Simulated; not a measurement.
# Cu4Pb2O4, PBE +U: a self-consistent calculation at fixed positions

Program: an electronic-structure code (development build), plane waves with its own PAW datasets. The cell matches entry 1535315 of the Crystallography Open Database, at 0.980 times its volume per atom.

## Input

Lengths are in Å, energies in eV and positions fractional. Keys for the starting density, mixing and convergence are left out.

```yaml
crystal:
  lattice:
    - [4.08381561, 4.1170424, 0.0]
    - [4.08381561, -4.1170424, 0.0]
    - [4.04572152, 0.0, -4.39644542]
  atoms:
    - { symbol: Cu, position: [0.0, 0.0, 0.0] }
    - { symbol: Cu, position: [0.0, 0.0, 0.5] }
    - { symbol: Pb, position: [0.3725, 0.6275, 0.75] }
    - { symbol: Pb, position: [0.6275, 0.3725, 0.25] }
    - { symbol: O, position: [0.3541, 0.9875, 0.7899] }
    - { symbol: O, position: [0.0125, 0.6459, 0.7101] }
    - { symbol: O, position: [0.6459, 0.0125, 0.2101] }
    - { symbol: O, position: [0.9875, 0.3541, 0.2899] }
    - { symbol: Cu, position: [0.5, 0.0, 0.0] }
    - { symbol: Cu, position: [0.0, 0.5, 0.5] }
kpoints:
  mp_grid: { grid: [4, 4, 4], shift: [0.5, 0.5, 0.5] }
magnetization:
  spin_polarized: true
scf:
  occupations: { method: gaussian, width: 0.0126 }
hamiltonian:
  pseudopotentials: { kind: paw }
  xc: pbe
  hubbard:
    projectors: all-electron-ortho-atomic
    sites: [{ species: Cu, l: d, u_eff: 1.59 }]
basis:
  ecutwfc: 420
```

## Result

- Free energy: -52579.0461 eV per cell, -5257.9046 eV per atom (its zero depends on the PAW datasets)
- Energy extrapolated to zero smearing: -52579.0461 eV per cell
- Valence electrons: 128
- k-points at the start of the run: 20
- Spin: collinear, with every site's spin moment under 0.01 μB

Electrons near each atom are the smooth valence density's integral over a sphere (radii in Å: Cu 1.40, Pb 1.40, O 0.95). The spheres may overlap, only waves up to 11 Å⁻¹ are summed, and the values aren't ionic charges.

| Atom | Electrons |
|---|---|
| Cu 1 | 18.99 |
| Cu 2 | 18.99 |
| Pb 3 | 11.99 |
| Pb 4 | 11.99 |
| O 5 | 5.72 |
| O 6 | 5.72 |
| O 7 | 5.72 |
| O 8 | 5.72 |
| Cu 9 | 19.03 |
| Cu 10 | 19.03 |

Long-wave Fourier components of the smooth valence density, as the integral over the cell of the density times exp(-iG·r), in electrons:

| h k l | d, Å | Re | Im |
|---|---|---|---|
| 0 1 0 | 4.854 | 23.3 | 0.00 |
| 1 0 0 | 4.854 | 23.3 | 0.00 |
| 1 0 1 | 4.827 | -13.9 | 0.00 |
| 0 1 1 | 4.827 | 13.9 | 0.00 |
| 1 -1 0 | 4.117 | -14.3 | 0.00 |
| 1 -1 1 | 3.005 | -2.13 | 0.00 |
| 1 -1 -1 | 3.005 | 2.13 | 0.00 |
| 1 1 0 | 3.005 | 5.29 | 0.00 |
| 1 1 2 | 2.979 | 0.62 | 0.00 |
| 0 2 1 | 2.899 | 23.9 | 0.00 |
| 2 0 1 | 2.899 | -23.9 | 0.00 |
| 0 1 -1 | 2.622 | 46.3 | 0.00 |
| 1 0 -1 | 2.622 | -46.3 | 0.00 |
| 0 1 2 | 2.609 | 36.1 | 0.00 |

This state isn't known to be the ground state.
